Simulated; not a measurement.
# O12Ba4Co4, PBE +U: a self-consistent calculation at fixed positions

Program: an electronic-structure code (development build), plane waves with its own PAW datasets. The cell matches entry 4124649 of the Crystallography Open Database, at 0.981 times its volume per atom.

## Input

Lengths are in Å, energies in eV and positions fractional. Keys for the starting density, mixing and convergence are left out.

```yaml
crystal:
  lattice:
    - [5.55415894, 0.0, 0.0]
    - [-2.77707947, 4.81004074, 0.0]
    - [0.0, 0.0, 9.5781918]
  atoms:
    - { symbol: O, position: [0.83333, 0.66666, 0.125] }
    - { symbol: O, position: [0.83333, 0.66666, 0.625] }
    - { symbol: O, position: [0.16667, 0.83333, 0.375] }
    - { symbol: O, position: [0.16667, 0.83333, 0.875] }
    - { symbol: O, position: [0.33334, 0.16667, 0.125] }
    - { symbol: O, position: [0.33334, 0.16667, 0.625] }
    - { symbol: O, position: [0.16667, 0.33334, 0.375] }
    - { symbol: O, position: [0.16667, 0.33334, 0.875] }
    - { symbol: O, position: [0.83333, 0.16667, 0.125] }
    - { symbol: O, position: [0.83333, 0.16667, 0.625] }
    - { symbol: O, position: [0.66666, 0.83333, 0.375] }
    - { symbol: O, position: [0.66666, 0.83333, 0.875] }
    - { symbol: Ba, position: [0.3333, 0.6667, 0.125] }
    - { symbol: Ba, position: [0.3333, 0.6667, 0.625] }
    - { symbol: Ba, position: [0.6666, 0.3333, 0.375] }
    - { symbol: Ba, position: [0.6666, 0.3333, 0.875] }
    - { symbol: Co, position: [0.0, 0.0, 0.0] }
    - { symbol: Co, position: [0.0, 0.0, 0.5] }
    - { symbol: Co, position: [0.0, 0.0, 0.25] }
    - { symbol: Co, position: [0.0, 0.0, 0.75] }
kpoints:
  mp_grid: { grid: [4, 4, 2], shift: [0.0, 0.0, 0.0] }
magnetization:
  spin_polarized: true
scf:
  occupations: { method: fermi_dirac }
hamiltonian:
  pseudopotentials: { kind: paw }
  xc: pbe
  hubbard:
    projectors: all-electron-ortho-atomic
    sites: [{ species: Co, l: d, u_eff: 3.52 }]
basis:
  ecutwfc: 420
```

## Result

- Free energy: -51106.2979 eV per cell, -2555.3149 eV per atom (its zero depends on the PAW datasets)
- Energy extrapolated to zero smearing: -51106.2851 eV per cell
- Valence electrons: 180
- k-points at the start of the run: 20 (the crystal's symmetry wasn't imposed)
- Spin: collinear
- Total spin moment of the cell: about 4.1 μB

Electrons near each atom are the smooth valence density's integral over a sphere (radii in Å: O 0.95, Ba 1.40, Co 1.39). The spheres may overlap, only waves up to 11 Å⁻¹ are summed, and the values aren't ionic charges. The spin moments are the program's own, from other spheres that don't overlap.

| Atom | Electrons | Spin moment, μB |
|---|---|---|
| O 1 | 5.58 | -0.11 |
| O 2 | 5.58 | -0.11 |
| O 3 | 5.57 | -0.09 |
| O 4 | 5.57 | -0.09 |
| O 5 | 5.57 | -0.09 |
| O 6 | 5.57 | -0.09 |
| O 7 | 5.58 | -0.11 |
| O 8 | 5.58 | -0.11 |
| O 9 | 5.57 | -0.09 |
| O 10 | 5.57 | -0.09 |
| O 11 | 5.57 | -0.09 |
| O 12 | 5.57 | -0.09 |
| Ba 13 | 7.39 | 0.00 |
| Ba 14 | 7.39 | 0.00 |
| Ba 15 | 7.39 | 0.00 |
| Ba 16 | 7.39 | 0.00 |
| Co 17 | 17.28 | 1.24 |
| Co 18 | 17.28 | 1.24 |
| Co 19 | 17.28 | 1.24 |
| Co 20 | 17.28 | 1.24 |

Long-wave Fourier components of the smooth valence density, as its integral over the cell times exp(-iG·r), in electrons:

| h k l | d, Å | Re | Im |
|---|---|---|---|
| 1 0 0 | 4.810 | 57.0 | 0.00 |
| 1 -1 0 | 4.810 | 57.0 | 0.00 |
| 0 1 0 | 4.810 | 57.0 | 0.00 |
| 1 0 2 | 3.394 | 1.86 | 0.00 |
| 1 0 -2 | 3.394 | -1.86 | 0.00 |
| 1 -1 2 | 3.394 | -1.86 | 0.00 |
| 1 -1 -2 | 3.394 | 1.86 | 0.00 |
| 0 1 2 | 3.394 | -1.78 | 0.00 |
| 0 1 -2 | 3.394 | 1.78 | 0.00 |
| 2 -1 0 | 2.777 | 42.1 | 0.01 |
| 1 1 0 | 2.777 | 42.3 | 0.00 |
| 1 -2 0 | 2.777 | 42.3 | 0.00 |
| 2 0 0 | 2.405 | 17.3 | 0.00 |
| 2 -2 0 | 2.405 | 17.3 | 0.00 |

This state isn't known to be the ground state.
